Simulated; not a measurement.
# GdB2Ru3, PBE: a self-consistent calculation at fixed positions

Program: an electronic-structure code (development build), plane waves with its own PAW datasets. The cell is strained, with displaced atoms. It was generated, and needn't be a real material.

## Input

Lengths are in Å, energies in eV and positions fractional. Keys for the starting density, mixing and convergence are left out.

```yaml
crystal:
  lattice:
    - [5.645401, -0.112922, -0.05302]
    - [-2.920494, 4.881653, -0.061778]
    - [-0.029189, -0.056123, 3.04587]
  atoms:
    - { symbol: Gd, position: [0.00456, 0.984662, 0.973365] }
    - { symbol: B, position: [0.312654, 0.671329, 0.983024] }
    - { symbol: B, position: [0.681221, 0.324747, 0.049607] }
    - { symbol: Ru, position: [0.513413, 0.01277, 0.491639] }
    - { symbol: Ru, position: [0.482186, 0.481041, 0.508817] }
    - { symbol: Ru, position: [0.980055, 0.510231, 0.457366] }
kpoints:
  mp_grid: { grid: [4, 4, 6], shift: [0.5, 0.0, 0.0] }
magnetization:
  spin_polarized: false
scf:
  occupations: { method: fermi_dirac }
  lower_state_search: "off"
hamiltonian:
  pseudopotentials: { kind: paw }
  xc: pbe
basis:
  ecutwfc: 420
```

## Result

- Free energy: -27274.8561 eV per cell, -4545.8093 eV per atom (its zero depends on the PAW datasets)
- Energy extrapolated to zero smearing: -27274.4480 eV per cell
- Valence electrons: 72
- k-points at the start of the run: 48
- Spin: not polarised

Electrons near each atom are the smooth valence density's integral over a sphere (radii in Å: Gd 1.40, B 1.15, Ru 1.40). The spheres may overlap, only waves up to 11 Å⁻¹ are summed, and the values aren't ionic charges.

| Atom | Electrons |
|---|---|
| Gd 1 | 15.94 |
| B 2 | 2.93 |
| B 3 | 3.42 |
| Ru 4 | 15.45 |
| Ru 5 | 15.22 |
| Ru 6 | 15.64 |

Long-wave Fourier components of the smooth valence density, as its integral over the cell times exp(-iG·r), in electrons:

| h k l | d, Å | Re | Im |
|---|---|---|---|
| 1 -1 0 | 4.958 | -1.48 | -4.36 |
| 0 1 0 | 4.820 | -0.86 | -0.42 |
| 1 0 0 | 4.784 | -0.57 | 0.84 |
| 0 0 1 | 3.044 | -15.7 | -1.14 |
| 1 -2 0 | 2.842 | 2.72 | 0.50 |
| 2 -1 0 | 2.821 | 3.43 | -6.08 |
| 1 1 0 | 2.744 | 2.91 | 3.63 |
| 0 1 -1 | 2.618 | 16.6 | -0.95 |
| 1 0 -1 | 2.611 | 16.0 | -0.49 |
| 1 -1 1 | 2.596 | 14.9 | 5.22 |
| 1 -1 -1 | 2.592 | 16.1 | -4.32 |
| 0 1 1 | 2.531 | 15.2 | 4.85 |
| 1 0 1 | 2.528 | 17.1 | -1.62 |
| 2 -2 0 | 2.479 | 31.0 | 0.62 |

This state isn't known to be the ground state.
